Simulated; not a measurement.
# Tl4S4, r2SCAN with spin-orbit coupling: a self-consistent calculation at fixed positions

Program: an electronic-structure code (development build), plane waves with its own PAW datasets. The cell is strained, with displaced atoms. It was generated, and needn't be a real material.

## Input

Lengths are in Å, energies in eV and positions fractional. Keys for the starting density, mixing and convergence are left out.

```yaml
crystal:
  lattice:
    - [-3.903016, 3.901087, 3.393128]
    - [3.894815, -3.902115, 3.384915]
    - [3.885511, 3.88461, -3.394305]
  atoms:
    - { symbol: Tl, position: [0.740297, 0.266423, 0.447328] }
    - { symbol: Tl, position: [0.260363, 0.796464, 0.534765] }
    - { symbol: Tl, position: [0.276304, 0.25383, 0.996289] }
    - { symbol: Tl, position: [0.751534, 0.764748, 0.007461] }
    - { symbol: S, position: [0.653748, 0.170601, 0.818605] }
    - { symbol: S, position: [0.230945, 0.328956, 0.502165] }
    - { symbol: S, position: [0.29565, 0.809622, 0.179561] }
    - { symbol: S, position: [0.839628, 0.702804, 0.52348] }
kpoints:
  mp_grid: { grid: [4, 4, 4], shift: [0.5, 0.0, 0.5] }
magnetization:
  noncollinear: true
  spin_orbit: true
scf:
  occupations: { method: fermi_dirac }
hamiltonian:
  pseudopotentials: { kind: paw_fr }
  xc: r2scan
basis:
  ecutwfc: 500
```

## Result

- Free energy: -49325.6507 eV per cell, -6165.7063 eV per atom (its zero depends on the PAW datasets)
- Energy extrapolated to zero smearing: -49325.6458 eV per cell
- Valence electrons: 76
- k-points at the start of the run: 32
- Spin: spinor wavefunctions, with every site's spin moment under 0.01 μB

Electrons near each atom are the smooth valence density's integral over a sphere (radii in Å: Tl 1.40, S 1.32). The spheres may overlap, only waves up to 11 Å⁻¹ are summed, and the values aren't ionic charges.

| Atom | Electrons |
|---|---|
| Tl 1 | 11.25 |
| Tl 2 | 11.54 |
| Tl 3 | 11.17 |
| Tl 4 | 11.17 |
| S 5 | 5.38 |
| S 6 | 5.11 |
| S 7 | 5.30 |
| S 8 | 5.28 |

Long-wave Fourier components of the smooth valence density, as its integral over the cell times exp(-iG·r), in electrons:

| h k l | d, Å | Re | Im |
|---|---|---|---|
| 1 -1 0 | 5.516 | -2.10 | -6.34 |
| 0 0 1 | 5.491 | -4.54 | -0.58 |
| 1 0 -1 | 5.117 | -3.20 | 1.75 |
| 0 1 -1 | 5.113 | 1.69 | -1.27 |
| 1 0 0 | 5.111 | -3.76 | -1.24 |
| 0 1 0 | 5.104 | 2.89 | 0.13 |
| 1 -1 1 | 3.893 | 25.4 | 4.08 |
| 1 -1 -1 | 3.890 | 24.4 | 1.95 |
| 1 1 -1 | 3.389 | -17.9 | 5.78 |
| 2 -1 -1 | 3.103 | -7.77 | 1.21 |
| 2 -1 0 | 3.102 | 4.79 | -0.69 |
| 1 -2 1 | 3.100 | 8.44 | -1.32 |
| 1 -2 0 | 3.098 | -6.96 | -0.61 |
| 1 0 -2 | 3.094 | 11.0 | 0.13 |

This state isn't known to be the ground state.
